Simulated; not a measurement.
# As2Pd7, a composed functional: a self-consistent calculation at fixed positions

Program: an electronic-structure code (development build), plane waves with its own PAW datasets. The system is an isolated atom, molecule or cluster in a periodic box.

## Input

Lengths are in Å, energies in eV and positions fractional. Keys for the starting density, mixing and convergence are left out.

```yaml
crystal:
  lattice:
    - [18.872455, 0.0, 0.0]
    - [0.0, 18.872455, 0.0]
    - [0.0, 0.0, 18.872455]
  atoms:
    - { symbol: As, position: [0.5, 0.5, 0.5] }
    - { symbol: Pd, position: [0.391611859, 0.567404493, 0.5] }
    - { symbol: Pd, position: [0.504179939, 0.372430881, 0.5] }
    - { symbol: Pd, position: [0.585127555, 0.46061647, 0.403867598] }
    - { symbol: As, position: [0.283223718, 0.5, 0.5] }
    - { symbol: Pd, position: [0.585127555, 0.46061647, 0.596132402] }
    - { symbol: Pd, position: [0.508456636, 0.593414381, 0.596132402] }
    - { symbol: Pd, position: [0.508456636, 0.593414381, 0.403867598] }
    - { symbol: Pd, position: [0.279043779, 0.372430881, 0.5] }
kpoints:
  mp_grid: { grid: [1, 1, 1], shift: [0.0, 0.0, 0.0] }
magnetization:
  spin_polarized: false
scf:
  occupations: { method: cold, width: 0.0249 }
  lower_state_search: "off"
hamiltonian:
  pseudopotentials: { kind: paw }
  xc: { exchange: { b88: 0.32, pbe: 0.68 }, correlation: lyp }
basis:
  ecutwfc: 420
```

## Result

- Free energy: -58538.5483 eV per cell, -6504.2831 eV per atom (its zero depends on the PAW datasets)
- Energy extrapolated to zero smearing: -58538.5497 eV per cell
- Valence electrons: 156
- k-points at the start of the run: 1
- Spin: not polarised

Electrons near each atom are the smooth valence density's integral over a sphere (radii in Å: As 1.40, Pd 1.40). The spheres may overlap, only waves up to 11 Å⁻¹ are summed, and the values aren't ionic charges.

| Atom | Electrons |
|---|---|
| As 1 | 14.22 |
| Pd 2 | 17.17 |
| Pd 3 | 17.05 |
| Pd 4 | 17.01 |
| As 5 | 13.81 |
| Pd 6 | 17.01 |
| Pd 7 | 17.02 |
| Pd 8 | 17.02 |
| Pd 9 | 17.01 |

Long-wave Fourier components of the smooth valence density, as its integral over the cell times exp(-iG·r), in electrons:

| h k l | d, Å | Re | Im |
|---|---|---|---|
| 0 0 1 | 18.872 | -142 | 0.00 |
| 0 1 0 | 18.872 | -135 | -7.25 |
| 1 0 0 | 18.872 | -119 | -22.8 |
| 0 1 1 | 13.345 | 122 | 9.04 |
| 0 1 -1 | 13.345 | 122 | 9.04 |
| 1 0 1 | 13.345 | 106 | 25.9 |
| 1 0 -1 | 13.345 | 106 | 25.9 |
| 1 1 0 | 13.345 | 98.9 | 14.6 |
| 1 -1 0 | 13.345 | 107 | 20.0 |
| 1 1 1 | 10.896 | -86.9 | -19.7 |
| 1 1 -1 | 10.896 | -86.9 | -19.7 |
| 1 -1 1 | 10.896 | -96.3 | -20.9 |
| 1 -1 -1 | 10.896 | -96.3 | -20.9 |
| 0 0 2 | 9.436 | 104 | 0.00 |

This state isn't known to be the ground state.
